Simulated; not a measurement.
# Cu2Pr2Sn2, r2SCAN with spin-orbit coupling: a self-consistent calculation at fixed positions

Program: an electronic-structure code (development build), plane waves with its own PAW datasets. The cell is a known structure type with other elements put in, at an estimated volume. It was generated, and needn't be a real material.

## Input

Lengths are in Å, energies in eV and positions fractional. Keys for the starting density, mixing and convergence are left out.

```yaml
crystal:
  lattice:
    - [2.265448, 3.923867, 0.0]
    - [-2.265448, 3.923867, 0.0]
    - [0.0, 0.0, 7.775583]
  atoms:
    - { symbol: Cu, position: [0.3333, 0.3334, 0.25], spin: 1, spin_axis: [0.0, 0.0, 1.0] }
    - { symbol: Cu, position: [0.6666, 0.6667, 0.75], spin: -1, spin_axis: [0.0, 0.0, 1.0] }
    - { symbol: Pr, position: [0.0, 0.0, 0.0], spin: 2, spin_axis: [0.0, 0.0, 1.0] }
    - { symbol: Pr, position: [0.0, 0.0, 0.5], spin: -2, spin_axis: [0.0, 0.0, 1.0] }
    - { symbol: Sn, position: [0.3333, 0.3334, 0.75] }
    - { symbol: Sn, position: [0.6666, 0.6667, 0.25] }
kpoints:
  mp_grid: { grid: [5, 5, 3], shift: [0.0, 0.0, 0.0] }
magnetization:
  noncollinear: true
  spin_orbit: true
scf:
  occupations: { method: fermi_dirac }
hamiltonian:
  pseudopotentials: { kind: paw_fr }
  xc: r2scan
basis:
  ecutwfc: 500
```

## Result

- Free energy: -39186.5091 eV per cell, -6531.0849 eV per atom (its zero depends on the PAW datasets)
- Energy extrapolated to zero smearing: -39186.4539 eV per cell
- Valence electrons: 92
- k-points at the start of the run: 45
- Spin: spinor wavefunctions
- Total spin moment of the cell: about (0.0, 0.0, 0.0) μB

Electrons near each atom are the smooth valence density's integral over a sphere (radii in Å: Cu 1.40, Pr 1.40, Sn 1.40). The spheres may overlap, only waves up to 11 Å⁻¹ are summed, and the values aren't ionic charges. The spin moments are the program's own, under a smooth weight round each atom that overlaps its neighbours', so an atom can show some of a neighbour's spin and they needn't add up to the total.

| Atom | Electrons | Spin moment (x, y, z), μB |
|---|---|---|
| Cu 1 | 18.57 | 0.00, 0.00, 0.00 |
| Cu 2 | 18.57 | 0.00, 0.00, 0.00 |
| Pr 3 | 10.42 | 0.00, 0.00, 1.99 |
| Pr 4 | 10.42 | 0.00, 0.00, -1.99 |
| Sn 5 | 12.55 | 0.00, 0.00, 0.00 |
| Sn 6 | 12.55 | 0.00, 0.00, 0.00 |

Long-wave Fourier components of the smooth valence density, as the integral over the cell of the density times exp(-iG·r), in electrons:

| h k l | d, Å | Re | Im |
|---|---|---|---|
| 0 1 0 | 3.924 | -10.9 | 0.01 |
| 1 0 0 | 3.924 | -10.9 | -0.01 |
| 1 1 0 | 3.924 | -10.9 | 0.00 |
| 0 0 2 | 3.888 | -36.9 | 0.00 |
| 0 1 1 | 3.503 | -10.8 | 0.00 |
| 0 1 -1 | 3.503 | 10.8 | 0.00 |
| 1 0 1 | 3.503 | -10.8 | 0.00 |
| 1 0 -1 | 3.503 | 10.8 | 0.00 |
| 1 1 1 | 3.503 | 10.8 | 0.00 |
| 1 1 -1 | 3.503 | -10.8 | 0.00 |
| 0 1 2 | 2.762 | 31.5 | -0.01 |
| 0 1 -2 | 2.762 | 31.5 | -0.01 |
| 1 0 2 | 2.762 | 31.5 | 0.01 |
| 1 0 -2 | 2.762 | 31.5 | 0.01 |

This state isn't known to be the ground state. An open f shell has many self-consistent states, and a run often ends in a higher one.
